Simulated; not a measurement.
# Ge8O16, PBE +U: a self-consistent calculation at fixed positions

Program: an electronic-structure code (development build), plane waves with its own PAW datasets. The cell is a crystal's, with a point defect. It was generated, and needn't be a real material.

## Input

Lengths are in Å, energies in eV and positions fractional. Keys for the starting density, mixing and convergence are left out.

```yaml
crystal:
  lattice:
    - [4.39686894, 4.39686894, 0.0]
    - [-4.39686894, 4.39686894, 0.0]
    - [0.0, 0.0, 5.803867]
  atoms:
    - { symbol: Ge, position: [0.0, 0.011023119, 0.014060101] }
    - { symbol: Ge, position: [0.0, 0.011023119, 0.485939899] }
    - { symbol: Ge, position: [0.5, 0.5, 0.0] }
    - { symbol: Ge, position: [0.5, 0.5, 0.5] }
    - { symbol: Ge, position: [0.5, 0.0, 0.25] }
    - { symbol: Ge, position: [0.5, 0.0, 0.75] }
    - { symbol: Ge, position: [0.0, 0.5, 0.25] }
    - { symbol: Ge, position: [0.0, 0.482861342, 0.75] }
    - { symbol: O, position: [0.304, 0.0, 0.0] }
    - { symbol: O, position: [0.304, 0.0, 0.5] }
    - { symbol: O, position: [0.804, 0.5, 0.0] }
    - { symbol: O, position: [0.804, 0.5, 0.5] }
    - { symbol: O, position: [0.696, 0.0, 0.0] }
    - { symbol: O, position: [0.696, 0.0, 0.5] }
    - { symbol: O, position: [0.196, 0.5, 0.0] }
    - { symbol: O, position: [0.196, 0.5, 0.5] }
    - { symbol: O, position: [0.5, 0.696, 0.25] }
    - { symbol: O, position: [0.5, 0.696, 0.75] }
    - { symbol: O, position: [0.0, 0.196, 0.25] }
    - { symbol: O, position: [0.0, 0.196, 0.75] }
    - { symbol: O, position: [0.5, 0.304, 0.25] }
    - { symbol: O, position: [0.5, 0.304, 0.75] }
    - { symbol: O, position: [0.0, 0.804, 0.25] }
    - { symbol: O, position: [0.0, 0.804, 0.75], spin: 1.0 }
kpoints:
  mp_grid: { grid: [3, 3, 3], shift: [0.0, 0.0, 0.5] }
magnetization:
  spin_polarized: true
scf:
  occupations: { method: fermi_dirac }
hamiltonian:
  pseudopotentials: { kind: paw }
  xc: pbe
  hubbard:
    projectors: all-electron-ortho-atomic
    sites: [{ species: O, l: p, u_eff: 6.56 }]
basis:
  ecutwfc: 420
total_charge: 1
```

## Result

- Free energy: -43405.9904 eV per cell, -1808.5829 eV per atom (its zero depends on the PAW datasets)
- Energy extrapolated to zero smearing: -43405.9904 eV per cell
- Valence electrons: 207
- k-points at the start of the run: 8
- Spin: collinear

Electrons near each atom are the smooth valence density's integral over a sphere (radii in Å: Ge 1.40, O 0.95). The spheres may overlap, only waves up to 11 Å⁻¹ are summed, and the values aren't ionic charges. The spin moments are the program's own, from other spheres that don't overlap.

| Atom | Electrons | Spin moment, μB |
|---|---|---|
| Ge 1 | 14.40 | 0.00 |
| Ge 2 | 14.40 | 0.00 |
| Ge 3 | 14.31 | 0.00 |
| Ge 4 | 14.31 | 0.00 |
| Ge 5 | 14.32 | 0.00 |
| Ge 6 | 14.30 | 0.00 |
| Ge 7 | 14.32 | 0.00 |
| Ge 8 | 14.38 | 0.00 |
| O 9 | 5.88 | 0.01 |
| O 10 | 5.88 | 0.01 |
| O 11 | 5.88 | 0.01 |
| O 12 | 5.88 | 0.01 |
| O 13 | 5.88 | 0.01 |
| O 14 | 5.88 | 0.01 |
| O 15 | 5.88 | 0.01 |
| O 16 | 5.88 | 0.01 |
| O 17 | 5.88 | 0.00 |
| O 18 | 5.89 | 0.00 |
| O 19 | 5.98 | 0.00 |
| O 20 | 5.92 | 0.00 |
| O 21 | 5.89 | 0.00 |
| O 22 | 5.89 | 0.00 |
| O 23 | 5.89 | 0.00 |
| O 24 | 5.55 | 0.82 |

Long-wave Fourier components of the smooth valence density, as its integral over the cell times exp(-iG·r), in electrons:

| h k l | d, Å | Re | Im |
|---|---|---|---|
| 0 1 0 | 6.218 | -0.12 | -3.18 |
| 1 0 0 | 6.218 | -0.29 | 0.00 |
| 0 0 1 | 5.804 | 0.00 | -2.36 |
| 1 1 0 | 4.397 | -0.08 | -2.92 |
| 1 -1 0 | 4.397 | -0.08 | 2.92 |
| 0 1 1 | 4.243 | 1.36 | -1.98 |
| 0 1 -1 | 4.243 | -1.36 | 1.98 |
| 1 0 1 | 4.243 | 0.00 | -2.19 |
| 1 0 -1 | 4.243 | 0.00 | 2.19 |
| 1 1 1 | 3.505 | 1.23 | -1.84 |
| 1 1 -1 | 3.505 | -1.23 | 1.84 |
| 1 -1 1 | 3.505 | -1.23 | -1.84 |
| 1 -1 -1 | 3.505 | 1.23 | 1.84 |
| 0 2 0 | 3.109 | 84.3 | -0.81 |

This state isn't known to be the ground state.
